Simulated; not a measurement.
# Zn4P4Yb2, a composed functional: a self-consistent calculation at fixed positions

Program: an electronic-structure code (development build), plane waves with its own PAW datasets. The cell is strained, with displaced atoms. It was generated, and needn't be a real material.

## Input

Lengths are in Å, energies in eV and positions fractional. Keys for the starting density, mixing and convergence are left out.

```yaml
crystal:
  lattice:
    - [6.095701, 3.510328, -0.018541]
    - [-2.031202, 3.509119, -0.001125]
    - [-0.014554, -0.010575, 6.799912]
  atoms:
    - { symbol: Zn, position: [0.188277, 0.55756, 0.639583] }
    - { symbol: Zn, position: [0.632366, 0.920548, 0.610975] }
    - { symbol: Zn, position: [0.341532, 0.943354, 0.381447] }
    - { symbol: Zn, position: [0.79746, 0.491463, 0.408397] }
    - { symbol: P, position: [0.190847, 0.527707, 0.234009] }
    - { symbol: P, position: [0.666043, 0.977641, 0.34643] }
    - { symbol: P, position: [0.298373, 0.932299, 0.760072] }
    - { symbol: P, position: [0.824267, 0.459226, 0.769369] }
    - { symbol: Yb, position: [0.006563, 0.982698, 0.031786] }
    - { symbol: Yb, position: [0.489808, 0.449131, 0.004424] }
kpoints:
  mp_grid: { grid: [3, 5, 3], shift: [0.0, 0.5, 0.0] }
magnetization:
  spin_polarized: false
scf:
  occupations: { method: fermi_dirac }
  lower_state_search: standard
hamiltonian:
  pseudopotentials: { kind: paw }
  xc: { exchange: r2scan, correlation: pbe }
basis:
  ecutwfc: 500
```

## Result

- Free energy: -43947.8021 eV per cell, -4394.7802 eV per atom (its zero depends on the PAW datasets)
- Energy extrapolated to zero smearing: -43947.7509 eV per cell
- Valence electrons: 116
- k-points at the start of the run: 23
- Spin: not polarised

Electrons near each atom are the smooth valence density's integral over a sphere (radii in Å: Zn 1.40, P 1.39, Yb 1.40). The spheres may overlap, only waves up to 11 Å⁻¹ are summed, and the values aren't ionic charges.

| Atom | Electrons |
|---|---|
| Zn 1 | 11.68 |
| Zn 2 | 11.98 |
| Zn 3 | 11.57 |
| Zn 4 | 11.52 |
| P 5 | 4.74 |
| P 6 | 5.50 |
| P 7 | 5.18 |
| P 8 | 4.58 |
| Yb 9 | 22.06 |
| Yb 10 | 22.05 |

Long-wave Fourier components of the smooth valence density, as its integral over the cell times exp(-iG·r), in electrons:

| h k l | d, Å | Re | Im |
|---|---|---|---|
| 1 0 0 | 7.034 | -5.91 | -3.65 |
| 0 0 1 | 6.800 | 9.34 | -2.10 |
| 1 0 -1 | 4.902 | 4.22 | -3.66 |
| 1 0 1 | 4.876 | 6.40 | -7.75 |
| 0 1 0 | 4.055 | -0.46 | 8.45 |
| 2 0 0 | 3.517 | 10.4 | -1.59 |
| 1 -1 0 | 3.516 | 10.7 | -4.99 |
| 1 1 0 | 3.509 | 19.3 | 1.75 |
| 0 1 -1 | 3.483 | 2.05 | -6.17 |
| 0 1 1 | 3.482 | -3.60 | -16.1 |
| 0 0 2 | 3.400 | 30.3 | -5.67 |
| 2 0 -1 | 3.131 | 34.2 | 5.87 |
| 1 -1 -1 | 3.126 | 58.0 | -3.55 |
| 1 1 -1 | 3.123 | 53.2 | 17.3 |

This state isn't known to be the ground state.
